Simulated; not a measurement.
# K2Nb2S8Ag4, r2SCAN: a self-consistent calculation at fixed positions

Program: an electronic-structure code (development build), plane waves with its own PAW datasets. The cell is a slab in vacuum. It was generated, and needn't be a real material.

## Input

Lengths are in Å, energies in eV and positions fractional. Keys for the starting density, mixing and convergence are left out.

```yaml
crystal:
  lattice:
    - [12.524438, 0.0, 0.0]
    - [-0.012715, -7.570759, 0.0]
    - [0.0, 0.0, 14.763205]
  atoms:
    - { symbol: K, position: [0.277119, 0.749414, 0.07866] }
    - { symbol: K, position: [0.584731, 0.240463, 0.055276] }
    - { symbol: Nb, position: [0.743645, 0.750043, 0.04064] }
    - { symbol: Nb, position: [0.979847, 0.255256, 0.233524] }
    - { symbol: S, position: [0.782975, 0.744347, 0.207402] }
    - { symbol: S, position: [0.786824, 0.253518, 0.212742] }
    - { symbol: Ag, position: [0.579809, 0.749768, 0.193192] }
    - { symbol: Ag, position: [0.119295, 0.242317, 0.090451] }
    - { symbol: S, position: [0.516064, 0.997536, 0.257522] }
    - { symbol: S, position: [0.058485, 0.990659, 0.16125] }
    - { symbol: S, position: [0.509745, 0.492793, 0.257561] }
    - { symbol: S, position: [0.056659, 0.509114, 0.160333] }
    - { symbol: Ag, position: [0.867275, 0.993578, 0.127531] }
    - { symbol: Ag, position: [0.872478, 0.503308, 0.138329] }
    - { symbol: S, position: [0.553974, 0.74611, 0.023115] }
    - { symbol: S, position: [0.325891, 0.251999, 0.099416] }
kpoints:
  mp_grid: { grid: [2, 3, 1], shift: [0.5, 0.5, 0.0] }
magnetization:
  spin_polarized: false
scf:
  occupations: { method: fermi_dirac }
  lower_state_search: "off"
hamiltonian:
  pseudopotentials: { kind: paw }
  xc: r2scan
basis:
  ecutwfc: 500
```

## Result

- Free energy: -49870.4922 eV per cell, -3116.9058 eV per atom (its zero depends on the PAW datasets)
- Energy extrapolated to zero smearing: -49870.1802 eV per cell
- Valence electrons: 168
- k-points at the start of the run: 3
- Spin: not polarised

Electrons near each atom are the smooth valence density's integral over a sphere (radii in Å: K 1.40, Nb 1.40, S 1.32, Ag 1.40). The spheres may overlap, only waves up to 11 Å⁻¹ are summed, and the values aren't ionic charges.

| Atom | Electrons |
|---|---|
| K 1 | 7.76 |
| K 2 | 7.78 |
| Nb 3 | 11.13 |
| Nb 4 | 11.29 |
| S 5 | 5.34 |
| S 6 | 5.30 |
| Ag 7 | 18.26 |
| Ag 8 | 18.20 |
| S 9 | 5.08 |
| S 10 | 5.40 |
| S 11 | 5.01 |
| S 12 | 5.43 |
| Ag 13 | 18.19 |
| Ag 14 | 18.34 |
| S 15 | 5.26 |
| S 16 | 5.03 |

Long-wave Fourier components of the smooth valence density, as its integral over the cell times exp(-iG·r), in electrons:

| h k l | d, Å | Re | Im |
|---|---|---|---|
| 0 0 1 | 14.763 | 95.2 | -115 |
| 1 0 0 | 12.524 | 18.8 | 37.8 |
| 1 0 1 | 9.551 | 43.2 | 0.42 |
| 1 0 -1 | 9.551 | -14.0 | 33.9 |
| 0 1 0 | 7.571 | 0.42 | 1.29 |
| 0 0 2 | 7.382 | -17.9 | -102 |
| 0 1 1 | 6.737 | 0.19 | 3.23 |
| 0 1 -1 | 6.737 | 3.18 | 1.44 |
| 1 -1 0 | 6.484 | 24.8 | 34.6 |
| 1 1 0 | 6.474 | -25.6 | -34.7 |
| 1 0 2 | 6.359 | 15.6 | -43.0 |
| 1 0 -2 | 6.359 | -22.9 | 14.6 |
| 2 0 0 | 6.262 | 13.9 | -2.42 |
| 1 -1 1 | 5.936 | 46.2 | 2.23 |

This state isn't known to be the ground state.
